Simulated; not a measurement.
# CoF3, PBE: a self-consistent calculation at fixed positions

Program: an electronic-structure code (development build), plane waves with its own PAW datasets. The cell is a known structure type with other elements put in, at an estimated volume. It was generated, and needn't be a real material.

## Input

Lengths are in Å, energies in eV and positions fractional. Keys for the starting density, mixing and convergence are left out.

```yaml
crystal:
  lattice:
    - [3.69479148, 0.0, 0.0]
    - [0.0, 3.69479148, 0.0]
    - [0.0, 0.0, 3.69479148]
  atoms:
    - { symbol: Co, position: [0.0, 0.0, 0.0], spin: 4.0 }
    - { symbol: F, position: [0.5, 0.0, 0.0] }
    - { symbol: F, position: [0.0, 0.5, 0.0] }
    - { symbol: F, position: [0.0, 0.0, 0.5] }
kpoints:
  mp_grid: { grid: [5, 5, 5], shift: [0.0, 0.0, 0.0] }
magnetization:
  spin_polarized: true
scf:
  occupations: { method: fermi_dirac, width: 0.0826 }
hamiltonian:
  pseudopotentials: { kind: paw }
  xc: pbe
basis:
  ecutwfc: 420
```

## Result

- Free energy: -7549.6689 eV per cell, -1887.4172 eV per atom (its zero depends on the PAW datasets)
- Energy extrapolated to zero smearing: -7549.6205 eV per cell
- Valence electrons: 38
- k-points at the start of the run: 63 (the crystal's symmetry wasn't imposed)
- Spin: collinear
- Total spin moment of the cell: about 2.8 μB

Electrons near each atom are the smooth valence density's integral over a sphere (radii in Å: Co 1.39, F 0.96). The spheres may overlap, only waves up to 11 Å⁻¹ are summed, and the values aren't ionic charges. The spin moments are the program's own, from other spheres that don't overlap.

| Atom | Electrons | Spin moment, μB |
|---|---|---|
| Co 1 | 17.89 | 2.27 |
| F 2 | 6.75 | 0.12 |
| F 3 | 6.75 | 0.12 |
| F 4 | 6.75 | 0.12 |

Long-wave Fourier components of the smooth valence density, as the integral over the cell of the density times exp(-iG·r), in electrons:

| h k l | d, Å | Re | Im |
|---|---|---|---|
| 0 0 1 | 3.695 | 19.3 | 0.00 |
| 0 1 0 | 3.695 | 19.3 | 0.00 |
| 1 0 0 | 3.695 | 19.3 | 0.00 |
| 0 1 1 | 2.613 | 6.39 | 0.00 |
| 0 1 -1 | 2.613 | 6.39 | 0.00 |
| 1 0 1 | 2.613 | 6.39 | 0.00 |
| 1 0 -1 | 2.613 | 6.39 | 0.00 |
| 1 1 0 | 2.613 | 6.39 | 0.00 |
| 1 -1 0 | 2.613 | 6.39 | 0.00 |
| 1 1 1 | 2.133 | -2.71 | 0.00 |
| 1 1 -1 | 2.133 | -2.71 | 0.00 |
| 1 -1 1 | 2.133 | -2.71 | 0.00 |
| 1 -1 -1 | 2.133 | -2.71 | 0.00 |
| 0 0 2 | 1.847 | 19.8 | 0.00 |

This state isn't known to be the ground state.
